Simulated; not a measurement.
# MgNa2As2, HSE06: a self-consistent calculation at fixed positions

Program: an electronic-structure code (development build), plane waves with its own PAW datasets. The cell is a crystal's, with a point defect. It was generated, and needn't be a real material.

## Input

Lengths are in Å, energies in eV and positions fractional. Keys for the starting density, mixing and convergence are left out.

```yaml
crystal:
  lattice:
    - [4.379521, -0.006732, -0.004168]
    - [-0.006732, 4.41251, -0.013383]
    - [-0.006728, -0.021604, 7.037562]
  atoms:
    - { symbol: Mg, position: [0.982255, 0.993033, 0.001264] }
    - { symbol: Na, position: [0.509117, 0.009958, 0.665401] }
    - { symbol: Na, position: [0.996957, 0.493931, 0.360595] }
    - { symbol: As, position: [0.500211, 0.974739, 0.219881] }
    - { symbol: As, position: [0.014497, 0.495719, 0.784295] }
kpoints:
  mp_grid: { grid: [3, 2, 2], shift: [0, 0, 0] }
magnetization:
  spin_polarized: false
scf:
  occupations: { method: fermi_dirac, width: 0.0457 }
hamiltonian:
  pseudopotentials: { kind: paw }
  xc: hse06
basis:
  ecutwfc: 420
```

## Result

The hybrid ran on the mesh above. Its free energy and density were then corrected to a 4×4×3 mesh, by adding the change that a PBE run showed between the two meshes.

- Free energy: -14612.7114 eV per cell, -2922.5423 eV per atom (its zero depends on the PAW datasets)
- Valence electrons: 58
- k-points at the start of the run: 8
- Spin: not polarised

Electrons near each atom are the smooth valence density's integral over a sphere (radii in Å: Mg 1.40, Na 1.40, As 1.40). The spheres may overlap, only waves up to 11 Å⁻¹ are summed, and the values aren't ionic charges.

| Atom | Electrons |
|---|---|
| Mg 1 | 8.97 |
| Na 2 | 8.23 |
| Na 3 | 8.22 |
| As 4 | 13.86 |
| As 5 | 13.88 |

Long-wave Fourier components of the smooth valence density, as its integral over the cell times exp(-iG·r), in electrons:

| h k l | d, Å | Re | Im |
|---|---|---|---|
| 0 0 1 | 7.037 | 5.22 | 0.66 |
| 0 1 0 | 4.412 | 7.98 | 1.22 |
| 1 0 0 | 4.380 | 8.06 | 0.38 |
| 0 1 -1 | 3.749 | 6.08 | 11.7 |
| 0 1 1 | 3.728 | 10.6 | -9.64 |
| 1 0 -1 | 3.721 | 6.18 | -10.2 |
| 1 0 1 | 3.715 | 7.76 | 10.9 |
| 0 0 2 | 3.519 | -17.5 | 1.20 |
| 1 -1 0 | 3.113 | -26.6 | 3.42 |
| 1 1 0 | 3.104 | -26.6 | 0.59 |
| 1 -1 1 | 2.850 | 11.1 | 0.26 |
| 1 1 -1 | 2.846 | 13.4 | 1.45 |
| 1 -1 -1 | 2.844 | 10.0 | 1.59 |
| 1 1 1 | 2.834 | 7.40 | 0.10 |

This state isn't known to be the ground state.
